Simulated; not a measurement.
# LaRu2Si2, PBE0 with spin-orbit coupling: a self-consistent calculation at fixed positions

Program: an electronic-structure code (development build), plane waves with its own PAW datasets. The cell matches entry 1538187 of the Crystallography Open Database, at 1.006 times its volume per atom.

## Input

Lengths are in Å, energies in eV and positions fractional. Keys for the starting density, mixing and convergence are left out.

```yaml
crystal:
  lattice:
    - [0.0, 4.227741, 0.0]
    - [4.227741, 0.0, 0.0]
    - [2.11387, 2.11387, -4.984899]
  atoms:
    - { symbol: La, position: [0.0, 0.0, 0.0] }
    - { symbol: Ru, position: [0.75, 0.25, 0.5] }
    - { symbol: Ru, position: [0.25, 0.75, 0.5] }
    - { symbol: Si, position: [0.375, 0.375, 0.25] }
    - { symbol: Si, position: [0.625, 0.625, 0.75] }
kpoints:
  mp_grid: { grid: [3, 3, 2], shift: [0, 0, 0] }
magnetization:
  noncollinear: true
  spin_orbit: true
scf:
  occupations: { method: gaussian, width: 0.1792 }
hamiltonian:
  pseudopotentials: { kind: paw_fr }
  xc: pbe0
basis:
  ecutwfc: 420
```

## Result

The hybrid ran on the mesh above. Its free energy and density were then corrected to a 5×5×4 mesh, by adding the change that a PBE run showed between the two meshes.

- Free energy: -19287.1846 eV per cell, -3857.4369 eV per atom (its zero depends on the PAW datasets)
- Valence electrons: 51
- k-points at the start of the run: 8
- Spin: spinor wavefunctions, with every site's spin moment under 0.01 μB

Electrons near each atom are the smooth valence density's integral over a sphere (radii in Å: La 1.40, Ru 1.40, Si 1.40). The spheres may overlap, only waves up to 11 Å⁻¹ are summed, and the values aren't ionic charges.

| Atom | Electrons |
|---|---|
| La 1 | 8.18 |
| Ru 2 | 15.33 |
| Ru 3 | 15.33 |
| Si 4 | 3.77 |
| Si 5 | 3.77 |

Long-wave Fourier components of the smooth valence density, as its integral over the cell times exp(-iG·r), in electrons:

| h k l | d, Å | Re | Im |
|---|---|---|---|
| 0 0 1 | 4.985 | -19.3 | 0.00 |
| 0 1 0 | 3.892 | 3.11 | 0.00 |
| 0 1 1 | 3.892 | 3.10 | 0.00 |
| 1 0 0 | 3.892 | 3.11 | 0.00 |
| 1 0 1 | 3.892 | 3.10 | 0.00 |
| 1 1 1 | 2.990 | -13.2 | 0.00 |
| 1 -1 0 | 2.990 | -13.3 | 0.00 |
| 0 1 -1 | 2.613 | 3.97 | 0.00 |
| 1 0 -1 | 2.613 | 3.97 | 0.00 |
| 0 1 2 | 2.613 | 3.95 | 0.00 |
| 1 0 2 | 2.613 | 3.95 | 0.00 |
| 1 1 0 | 2.564 | 19.2 | 0.00 |
| 1 1 2 | 2.564 | 19.2 | 0.00 |
| 1 -1 1 | 2.564 | 19.2 | 0.00 |

This state isn't known to be the ground state.
